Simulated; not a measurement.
# Hf2Au, PBE: a self-consistent calculation at fixed positions

Program: an electronic-structure code (development build), plane waves with its own PAW datasets. The cell matches entry 1510176 of the Crystallography Open Database, at 0.974 times its volume per atom.

## Input

Lengths are in Å, energies in eV and positions fractional. Keys for the starting density, mixing and convergence are left out.

```yaml
crystal:
  lattice:
    - [0.0, 3.202599, 0.0]
    - [3.202599, 0.0, 0.0]
    - [1.6013, 1.6013, -5.752021]
  atoms:
    - { symbol: Hf, position: [0.34, 0.34, 0.32] }
    - { symbol: Hf, position: [0.66, 0.66, 0.68] }
    - { symbol: Au, position: [0.0, 0.0, 0.0] }
kpoints:
  mp_grid: { grid: [6, 6, 3], shift: [0.5, 0.5, 0.0] }
magnetization:
  spin_polarized: false
scf:
  occupations: { method: fermi_dirac }
  lower_state_search: "off"
hamiltonian:
  pseudopotentials: { kind: paw }
  xc: pbe
basis:
  ecutwfc: 420
```

## Result

- Free energy: -44593.3124 eV per cell, -14864.4375 eV per atom (its zero depends on the PAW datasets)
- Energy extrapolated to zero smearing: -44593.2894 eV per cell
- Valence electrons: 71
- k-points at the start of the run: 33
- Spin: not polarised

Electrons near each atom are the smooth valence density's integral over a sphere (radii in Å: Hf 1.40, Au 1.40). The spheres may overlap, only waves up to 11 Å⁻¹ are summed, and the values aren't ionic charges.

| Atom | Electrons |
|---|---|
| Hf 1 | 24.02 |
| Hf 2 | 24.02 |
| Au 3 | 18.05 |

Long-wave Fourier components of the smooth valence density, as its integral over the cell times exp(-iG·r), in electrons:

| h k l | d, Å | Re | Im |
|---|---|---|---|
| 0 0 1 | 5.752 | -3.10 | 0.00 |
| 0 1 0 | 3.085 | -6.93 | 0.00 |
| 0 1 1 | 3.085 | -6.93 | 0.00 |
| 1 0 0 | 3.085 | -6.93 | 0.00 |
| 1 0 1 | 3.085 | -6.93 | 0.00 |
| 0 0 2 | 2.876 | -10.1 | 0.00 |
| 0 1 2 | 2.458 | 39.0 | 0.00 |
| 0 1 -1 | 2.458 | 39.0 | 0.00 |
| 1 0 2 | 2.458 | 39.0 | 0.00 |
| 1 0 -1 | 2.458 | 39.0 | 0.00 |
| 1 -1 0 | 2.265 | 36.1 | 0.00 |
| 1 1 1 | 2.265 | 36.1 | 0.00 |
| 1 1 0 | 2.107 | -3.27 | 0.00 |
| 1 1 2 | 2.107 | -3.27 | 0.00 |

This state isn't known to be the ground state.
